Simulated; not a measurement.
# C8, r2SCAN: a self-consistent calculation at fixed positions

Program: an electronic-structure code (development build), plane waves with its own PAW datasets. The cell is strained, with displaced atoms. It was generated, and needn't be a real material.

## Input

Lengths are in Å, energies in eV and positions fractional. Keys for the starting density, mixing and convergence are left out.

```yaml
crystal:
  lattice:
    - [-0.011702, -0.012971, 3.67456]
    - [3.65888, 0.001639, -0.011702]
    - [1.825228, 3.653665, 1.818458]
  atoms:
    - { symbol: C, position: [0.982614, 0.089992, 0.009488] }
    - { symbol: C, position: [0.474338, 0.599171, 0.997766] }
    - { symbol: C, position: [0.721976, 0.238313, 0.506261] }
    - { symbol: C, position: [0.331412, 0.792672, 0.458608] }
    - { symbol: C, position: [0.077058, 0.198891, 0.262119] }
    - { symbol: C, position: [0.637188, 0.703603, 0.235759] }
    - { symbol: C, position: [0.834466, 0.341813, 0.757952] }
    - { symbol: C, position: [0.344693, 0.815846, 0.792462] }
kpoints:
  mp_grid: { grid: [6, 6, 5], shift: [0.5, 0.0, 0.0] }
magnetization:
  spin_polarized: false
scf:
  occupations: { method: gaussian, width: 0.0911 }
  lower_state_search: "off"
hamiltonian:
  pseudopotentials: { kind: paw }
  xc: r2scan
basis:
  ecutwfc: 500
```

## Result

- Free energy: -2002.9664 eV per cell, -250.3708 eV per atom (its zero depends on the PAW datasets)
- Energy extrapolated to zero smearing: -2002.9659 eV per cell
- Valence electrons: 32
- k-points at the start of the run: 90
- Spin: not polarised

Electrons near each atom are the smooth valence density's integral over a sphere (radii in Å: C 1.06). The spheres may overlap, only waves up to 11 Å⁻¹ are summed, and the values aren't ionic charges.

| Atom | Electrons |
|---|---|
| C 1 | 4.62 |
| C 2 | 4.85 |
| C 3 | 4.63 |
| C 4 | 4.48 |
| C 5 | 4.59 |
| C 6 | 4.81 |
| C 7 | 4.31 |
| C 8 | 4.87 |

Long-wave Fourier components of the smooth valence density, as its integral over the cell times exp(-iG·r), in electrons:

| h k l | d, Å | Re | Im |
|---|---|---|---|
| 0 0 1 | 3.659 | 0.95 | -0.75 |
| 1 0 0 | 3.293 | -1.21 | 0.93 |
| 1 0 1 | 3.275 | 0.90 | -1.22 |
| 0 1 1 | 3.274 | -0.15 | 0.41 |
| 0 1 0 | 3.272 | 0.60 | 0.30 |
| 1 -1 0 | 2.601 | -1.59 | 5.29 |
| 1 1 1 | 2.584 | -0.05 | 1.42 |
| 1 -1 -1 | 2.126 | 2.97 | 6.65 |
| 1 1 0 | 2.115 | 5.31 | -6.95 |
| 1 -1 1 | 2.114 | 5.94 | -3.07 |
| 1 1 2 | 2.107 | 5.80 | 3.98 |
| 1 0 -1 | 2.039 | 0.43 | -0.04 |
| 0 1 2 | 2.030 | -0.35 | 0.15 |
| 0 1 -1 | 2.029 | -0.54 | 1.05 |

This state isn't known to be the ground state.
